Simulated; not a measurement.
# NiAgO2MnN2C2S2, BLYP: a self-consistent calculation at fixed positions

Program: an electronic-structure code (development build), plane waves with its own PAW datasets. The cell is a stack of two films. It was generated, and needn't be a real material.

## Input

Lengths are in Å, energies in eV and positions fractional. Keys for the starting density, mixing and convergence are left out.

```yaml
crystal:
  lattice:
    - [3.344746, 0.000874, -0.03994]
    - [-1.670886, 5.75349, -0.096819]
    - [-0.110081, -0.189282, 9.233312]
  atoms:
    - { symbol: Ni, position: [0.778216, 0.518385, 0.047616], spin: 2.0 }
    - { symbol: Ag, position: [0.50001, 0.955153, 0.171863] }
    - { symbol: O, position: [0.670676, 0.298962, 0.199165] }
    - { symbol: O, position: [0.305329, 0.603489, 0.135729] }
    - { symbol: Mn, position: [0.003215, 0.204103, 0.62373], spin: 4.5 }
    - { symbol: "N", position: [0.824343, 0.867032, 0.495078] }
    - { symbol: "N", position: [0.143194, 0.554277, 0.738386] }
    - { symbol: C, position: [0.698569, 0.667839, 0.467199] }
    - { symbol: C, position: [0.260977, 0.7705, 0.774921] }
    - { symbol: S, position: [0.540899, 0.400363, 0.442536] }
    - { symbol: S, position: [0.378567, 0.037471, 0.800601] }
kpoints:
  mp_grid: { grid: [6, 3, 2], shift: [0.0, 0.5, 0.5] }
magnetization:
  spin_polarized: true
scf:
  occupations: { method: fermi_dirac, width: 0.0107 }
hamiltonian:
  pseudopotentials: { kind: paw }
  xc: blyp
basis:
  ecutwfc: 420
```

## Result

- Free energy: -21579.1031 eV per cell, -1961.7366 eV per atom (its zero depends on the PAW datasets)
- Energy extrapolated to zero smearing: -21579.1022 eV per cell
- Valence electrons: 94
- k-points at the start of the run: 18
- Spin: collinear
- Total spin moment of the cell: about 5.0 μB

Electrons near each atom are the smooth valence density's integral over a sphere (radii in Å: Ni 1.38, Ag 1.40, O 0.95, Mn 1.40, N 1.02, C 1.06, S 1.32). The spheres may overlap, only waves up to 11 Å⁻¹ are summed, and the values aren't ionic charges. The spin moments are the program's own, from other spheres that don't overlap.

| Atom | Electrons | Spin moment, μB |
|---|---|---|
| Ni 1 | 17.69 | 0.35 |
| Ag 2 | 18.15 | -0.04 |
| O 3 | 5.50 | -0.17 |
| O 4 | 5.58 | 0.02 |
| Mn 5 | 14.01 | 3.91 |
| N 6 | 5.33 | 0.02 |
| N 7 | 5.07 | 0.05 |
| C 8 | 5.02 | 0.01 |
| C 9 | 4.64 | 0.01 |
| S 10 | 5.85 | 0.02 |
| S 11 | 5.92 | 0.02 |

Long-wave Fourier components of the smooth valence density, as its integral over the cell times exp(-iG·r), in electrons:

| h k l | d, Å | Re | Im |
|---|---|---|---|
| 0 0 1 | 9.226 | 8.96 | -10.3 |
| 0 1 0 | 5.750 | -4.27 | -0.91 |
| 0 1 -1 | 4.972 | -16.8 | 9.33 |
| 0 1 1 | 4.793 | -3.42 | 9.71 |
| 0 0 2 | 4.613 | -0.95 | -35.9 |
| 0 1 -2 | 3.672 | -11.4 | 3.97 |
| 0 1 2 | 3.529 | -23.9 | 1.61 |
| 1 -1 0 | 3.211 | -14.1 | -1.19 |
| 1 0 0 | 3.211 | -5.64 | 12.1 |
| 0 0 3 | 3.075 | -13.6 | -12.7 |
| 1 0 -1 | 3.065 | -24.1 | -17.3 |
| 1 -1 -1 | 3.044 | -10.4 | -25.5 |
| 1 -1 1 | 3.022 | -26.1 | -6.42 |
| 1 0 1 | 3.001 | -0.15 | 26.7 |

This state isn't known to be the ground state.
